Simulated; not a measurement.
# Ni2P4, r2SCAN +U: a self-consistent calculation at fixed positions

Program: an electronic-structure code (development build), plane waves with its own PAW datasets. The cell matches entry 1537575 of the Crystallography Open Database, at 0.976 times its volume per atom.

## Input

Lengths are in Å, energies in eV and positions fractional. Keys for the starting density, mixing and convergence are left out.

```yaml
crystal:
  lattice:
    - [3.15739632, 2.7849168, 0.0]
    - [3.15739632, -2.7849168, 0.0]
    - [3.5590096, 0.0, -4.85920616]
  atoms:
    - { symbol: Ni, position: [0.0, 0.0, 0.0] }
    - { symbol: Ni, position: [0.0, 0.0, 0.5] }
    - { symbol: P, position: [0.4776, 0.7474, 0.8363] }
    - { symbol: P, position: [0.2526, 0.5224, 0.6637] }
    - { symbol: P, position: [0.5224, 0.2526, 0.1637] }
    - { symbol: P, position: [0.7474, 0.4776, 0.3363] }
kpoints:
  mp_grid: { grid: [5, 5, 4], shift: [0.5, 0.5, 0.5] }
magnetization:
  spin_polarized: false
scf:
  occupations: { method: fermi_dirac }
  lower_state_search: "off"
hamiltonian:
  pseudopotentials: { kind: paw }
  xc: r2scan
  hubbard:
    projectors: all-electron-ortho-atomic
    sites: [{ species: Ni, l: d, u_eff: 5.17 }]
basis:
  ecutwfc: 500
```

## Result

- Free energy: -14725.3512 eV per cell, -2454.2252 eV per atom (its zero depends on the PAW datasets)
- Energy extrapolated to zero smearing: -14725.3510 eV per cell
- Valence electrons: 56
- k-points at the start of the run: 30
- Spin: not polarised

Electrons near each atom are the smooth valence density's integral over a sphere (radii in Å: Ni 1.38, P 1.39). The spheres may overlap, only waves up to 11 Å⁻¹ are summed, and the values aren't ionic charges.

| Atom | Electrons |
|---|---|
| Ni 1 | 18.34 |
| Ni 2 | 18.34 |
| P 3 | 5.04 |
| P 4 | 5.04 |
| P 5 | 5.04 |
| P 6 | 5.04 |

Eigenvalues of the Hubbard occupation matrices (for one spin):

- Ni 1 3d: 0.67 0.94 0.95 0.96 0.97
- Ni 2 3d: 0.67 0.94 0.95 0.96 0.97

Long-wave Fourier components of the smooth valence density, as its integral over the cell times exp(-iG·r), in electrons:

| h k l | d, Å | Re | Im |
|---|---|---|---|
| 1 0 1 | 3.911 | 2.54 | 0.00 |
| 0 1 1 | 3.911 | -2.54 | 0.00 |
| 0 1 0 | 3.759 | 24.9 | 0.00 |
| 1 0 0 | 3.759 | 24.9 | 0.00 |
| 1 -1 0 | 2.785 | 25.7 | 0.00 |
| 1 1 2 | 2.747 | 30.9 | 0.00 |
| 1 0 2 | 2.629 | 24.9 | 0.00 |
| 0 1 2 | 2.629 | 24.9 | 0.00 |
| 1 1 0 | 2.547 | 25.9 | 0.00 |
| 0 1 -1 | 2.493 | 3.12 | 0.00 |
| 1 0 -1 | 2.493 | -3.12 | 0.00 |
| 0 0 2 | 2.430 | 22.5 | 0.00 |
| 1 -1 1 | 2.416 | -3.21 | 0.00 |
| 1 -1 -1 | 2.416 | 3.21 | 0.00 |

This state isn't known to be the ground state.
